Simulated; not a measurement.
# TbO2, PBEsol +U: a self-consistent calculation at fixed positions

Program: an electronic-structure code (development build), plane waves with its own PAW datasets. The cell is a known structure type with other elements put in, at an estimated volume. It was generated, and needn't be a real material.

## Input

Lengths are in Å, energies in eV and positions fractional. Keys for the starting density, mixing and convergence are left out.

```yaml
crystal:
  lattice:
    - [0.0, 2.60262898, 2.60262898]
    - [2.60262898, 0.0, 2.60262898]
    - [2.60262898, 2.60262898, 0.0]
  atoms:
    - { symbol: Tb, position: [0.0, 0.0, 0.0], spin: 7.0 }
    - { symbol: O, position: [0.25, 0.25, 0.25] }
    - { symbol: O, position: [0.75, 0.75, 0.75] }
kpoints:
  mp_grid: { grid: [6, 6, 6], shift: [0.0, 0.0, 0.0] }
magnetization:
  spin_polarized: true
scf:
  occupations: { method: fermi_dirac, width: 0.0111 }
hamiltonian:
  pseudopotentials: { kind: paw }
  xc: pbesol
  hubbard:
    projectors: all-electron-ortho-atomic
    sites: [{ species: Tb, l: f, u_eff: 5.42 }]
basis:
  ecutwfc: 420
```

## Result

- Free energy: -10961.6233 eV per cell, -3653.8744 eV per atom (its zero depends on the PAW datasets)
- Energy extrapolated to zero smearing: -10961.6233 eV per cell
- Valence electrons: 31
- k-points at the start of the run: 16
- Spin: collinear
- Total spin moment of the cell: about 6.9 μB

Electrons near each atom are the smooth valence density's integral over a sphere (radii in Å: Tb 1.40, O 0.95). The spheres may overlap, only waves up to 11 Å⁻¹ are summed, and the values aren't ionic charges. The spin moments are the program's own, from other spheres that don't overlap.

| Atom | Electrons | Spin moment, μB |
|---|---|---|
| Tb 1 | 16.94 | 6.41 |
| O 2 | 5.72 | 0.17 |
| O 3 | 5.72 | 0.17 |

Eigenvalues of the Hubbard occupation matrices (spin up; spin down):

- Tb 1 4f: 1.00 1.00 1.00 1.00 1.00 1.00 1.00; 0.02 0.02 0.02 0.05 0.05 0.05 0.41

Long-wave Fourier components of the smooth valence density, as its integral over the cell times exp(-iG·r), in electrons:

| h k l | d, Å | Re | Im |
|---|---|---|---|
| 0 0 1 | 3.005 | 11.4 | 0.00 |
| 0 1 0 | 3.005 | 11.4 | 0.00 |
| 1 0 0 | 3.005 | 11.4 | 0.00 |
| 1 1 1 | 3.005 | 11.4 | 0.00 |
| 0 1 1 | 2.603 | 1.89 | 0.00 |
| 1 0 1 | 2.603 | 1.89 | 0.00 |
| 1 1 0 | 2.603 | 1.89 | 0.00 |
| 0 1 -1 | 1.840 | 11.9 | 0.00 |
| 1 0 -1 | 1.840 | 11.9 | 0.00 |
| 1 1 2 | 1.840 | 11.9 | 0.00 |
| 1 2 1 | 1.840 | 11.9 | 0.00 |
| 1 -1 0 | 1.840 | 11.9 | 0.00 |
| 2 1 1 | 1.840 | 11.9 | 0.00 |
| 0 1 2 | 1.569 | 4.91 | 0.00 |

This state isn't known to be the ground state. An open f shell has many self-consistent states, and a run often ends in a higher one.
